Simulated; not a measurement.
# F8Na2Au2, LDA with spin-orbit coupling: a self-consistent calculation at fixed positions

Program: an electronic-structure code (development build), plane waves with its own PAW datasets. The cell is strained, with displaced atoms. It was generated, and needn't be a real material.

## Input

Lengths are in Å, energies in eV and positions fractional. Keys for the starting density, mixing and convergence are left out.

```yaml
crystal:
  lattice:
    - [-0.015044, 5.283435, -0.078546]
    - [5.506509, -0.015044, -0.042699]
    - [2.785441, 2.707241, -5.247]
  atoms:
    - { symbol: F, position: [0.844252, 0.317562, 0.699958] }
    - { symbol: F, position: [0.317068, 0.46405, 0.739865] }
    - { symbol: F, position: [0.459407, 0.947228, 0.725628] }
    - { symbol: F, position: [0.949367, 0.825571, 0.741657] }
    - { symbol: F, position: [0.683053, 0.527029, 0.255228] }
    - { symbol: F, position: [0.153673, 0.690519, 0.271377] }
    - { symbol: F, position: [0.06055, 0.190669, 0.273823] }
    - { symbol: F, position: [0.545079, 0.032357, 0.271689] }
    - { symbol: Na, position: [0.264641, 0.270249, 0.493688] }
    - { symbol: Na, position: [0.767893, 0.777559, 0.494394] }
    - { symbol: Au, position: [0.499042, 0.002315, 0.996803] }
    - { symbol: Au, position: [0.99782, 0.506809, 0.992467] }
kpoints:
  mp_grid: { grid: [4, 4, 4], shift: [0.0, 0.5, 0.5] }
magnetization:
  noncollinear: true
  spin_orbit: true
scf:
  occupations: { method: gaussian, width: 0.0159 }
hamiltonian:
  pseudopotentials: { kind: paw_fr }
  xc: lda
basis:
  ecutwfc: 420
```

## Result

- Free energy: -35082.8989 eV per cell, -2923.5749 eV per atom (its zero depends on the PAW datasets)
- Energy extrapolated to zero smearing: -35082.8989 eV per cell
- Valence electrons: 112
- k-points at the start of the run: 32
- Spin: spinor wavefunctions, with every site's spin moment under 0.01 μB

Electrons near each atom are the smooth valence density's integral over a sphere (radii in Å: F 0.96, Na 1.40, Au 1.40). The spheres may overlap, only waves up to 11 Å⁻¹ are summed, and the values aren't ionic charges.

| Atom | Electrons |
|---|---|
| F 1 | 6.64 |
| F 2 | 6.71 |
| F 3 | 6.65 |
| F 4 | 6.68 |
| F 5 | 6.74 |
| F 6 | 6.65 |
| F 7 | 6.64 |
| F 8 | 6.65 |
| Na 9 | 8.58 |
| Na 10 | 8.56 |
| Au 11 | 17.89 |
| Au 12 | 18.31 |

Long-wave Fourier components of the smooth valence density, as the integral over the cell of the density times exp(-iG·r), in electrons:

| h k l | d, Å | Re | Im |
|---|---|---|---|
| 0 0 1 | 5.184 | 8.86 | 0.23 |
| 0 1 1 | 4.894 | -1.90 | 1.84 |
| 0 1 0 | 4.832 | 0.43 | 0.63 |
| 1 0 1 | 4.763 | -0.58 | -0.03 |
| 1 0 0 | 4.652 | 1.83 | -0.05 |
| 1 -1 0 | 3.823 | -21.1 | 0.21 |
| 1 1 1 | 3.800 | -20.8 | -1.41 |
| 1 1 2 | 3.112 | -38.8 | -0.08 |
| 1 -1 1 | 3.092 | -37.3 | -3.05 |
| 1 -1 -1 | 3.062 | -30.7 | -1.60 |
| 1 1 0 | 3.020 | -36.3 | 3.17 |
| 0 1 2 | 2.948 | -1.29 | -0.18 |
| 1 0 2 | 2.931 | 2.01 | 1.72 |
| 0 1 -1 | 2.907 | 0.11 | 1.72 |

This state isn't known to be the ground state.
